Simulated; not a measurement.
# O8Fe4Tl4, PBE +U: a self-consistent calculation at fixed positions

Program: an electronic-structure code (development build), plane waves with its own PAW datasets. The cell is a known structure type with other elements put in, at an estimated volume. It was generated, and needn't be a real material.

## Input

Lengths are in Å, energies in eV and positions fractional. Keys for the starting density, mixing and convergence are left out.

```yaml
crystal:
  lattice:
    - [3.68893561, 7.37787121, 3.68893561]
    - [3.68893561, 0.0, 3.68893561]
    - [-3.68893561, 0.0, 3.68893561]
  atoms:
    - { symbol: O, position: [0.125, 0.125, 0.0] }
    - { symbol: O, position: [0.625, 0.125, 0.5] }
    - { symbol: O, position: [0.375, 0.125, 0.25] }
    - { symbol: O, position: [0.875, 0.125, 0.75] }
    - { symbol: O, position: [0.375, 0.125, 0.75] }
    - { symbol: O, position: [0.875, 0.125, 0.25] }
    - { symbol: O, position: [0.125, 0.625, 0.0] }
    - { symbol: O, position: [0.625, 0.625, 0.5] }
    - { symbol: Fe, position: [0.0, 0.0, 0.0], spin: 4.0 }
    - { symbol: Fe, position: [0.5, 0.0, 0.5], spin: 4.0 }
    - { symbol: Fe, position: [0.25, 0.25, 0.0], spin: -4.0 }
    - { symbol: Fe, position: [0.75, 0.25, 0.5], spin: -4.0 }
    - { symbol: Tl, position: [0.0, 0.5, 0.5] }
    - { symbol: Tl, position: [0.5, 0.5, 0.0] }
    - { symbol: Tl, position: [0.25, 0.75, 0.5] }
    - { symbol: Tl, position: [0.75, 0.75, 0.0] }
kpoints:
  mp_grid: { grid: [3, 4, 4], shift: [0.5, 0.5, 0.5] }
magnetization:
  spin_polarized: true
scf:
  occupations: { method: fermi_dirac }
hamiltonian:
  pseudopotentials: { kind: paw }
  xc: pbe
  hubbard: { projectors: atomic, sites: [{ species: Fe, l: d, u_eff: 6.39 }] }
basis:
  ecutwfc: 420
```

## Result

- Free energy: -68201.0350 eV per cell, -4262.5647 eV per atom (its zero depends on the PAW datasets)
- Energy extrapolated to zero smearing: -68201.0096 eV per cell
- Valence electrons: 164
- k-points at the start of the run: 12
- Spin: collinear
- Total spin moment of the cell: about 0.0 μB

Electrons near each atom are the smooth valence density's integral over a sphere (radii in Å: O 0.95, Fe 1.40, Tl 1.40). The spheres may overlap, only waves up to 11 Å⁻¹ are summed, and the values aren't ionic charges. The spin moments are the program's own, from other spheres that don't overlap.

| Atom | Electrons | Spin moment, μB |
|---|---|---|
| O 1 | 6.09 | 0.00 |
| O 2 | 6.09 | 0.00 |
| O 3 | 6.09 | 0.00 |
| O 4 | 6.09 | 0.00 |
| O 5 | 6.09 | 0.00 |
| O 6 | 6.09 | 0.00 |
| O 7 | 6.09 | 0.00 |
| O 8 | 6.09 | 0.00 |
| Fe 9 | 20.11 | 2.63 |
| Fe 10 | 20.11 | 2.63 |
| Fe 11 | 20.11 | -2.63 |
| Fe 12 | 20.11 | -2.63 |
| Tl 13 | 11.22 | 0.03 |
| Tl 14 | 11.22 | 0.03 |
| Tl 15 | 11.22 | -0.03 |
| Tl 16 | 11.22 | -0.03 |

Long-wave Fourier components of the smooth valence density, as its integral over the cell times exp(-iG·r), in electrons:

| h k l | d, Å | Re | Im |
|---|---|---|---|
| 1 0 -1 | 4.260 | 22.9 | -22.9 |
| 2 1 0 | 4.260 | 22.9 | 22.9 |
| 0 1 0 | 4.260 | 22.9 | -22.9 |
| 1 0 1 | 4.260 | 22.9 | -22.9 |
| 0 0 2 | 2.608 | 64.9 | 0.00 |
| 2 2 0 | 2.608 | 64.9 | 0.00 |
| 1 -1 1 | 2.608 | 64.9 | 0.00 |
| 1 -1 -1 | 2.608 | 64.9 | 0.00 |
| 3 1 1 | 2.608 | 64.9 | 0.00 |
| 3 1 -1 | 2.608 | 64.9 | 0.00 |
| 0 1 2 | 2.224 | -0.71 | 0.71 |
| 0 1 -2 | 2.224 | -0.71 | 0.71 |
| 1 2 1 | 2.224 | -0.71 | -0.71 |
| 1 2 -1 | 2.224 | -0.71 | -0.71 |

This state isn't known to be the ground state.
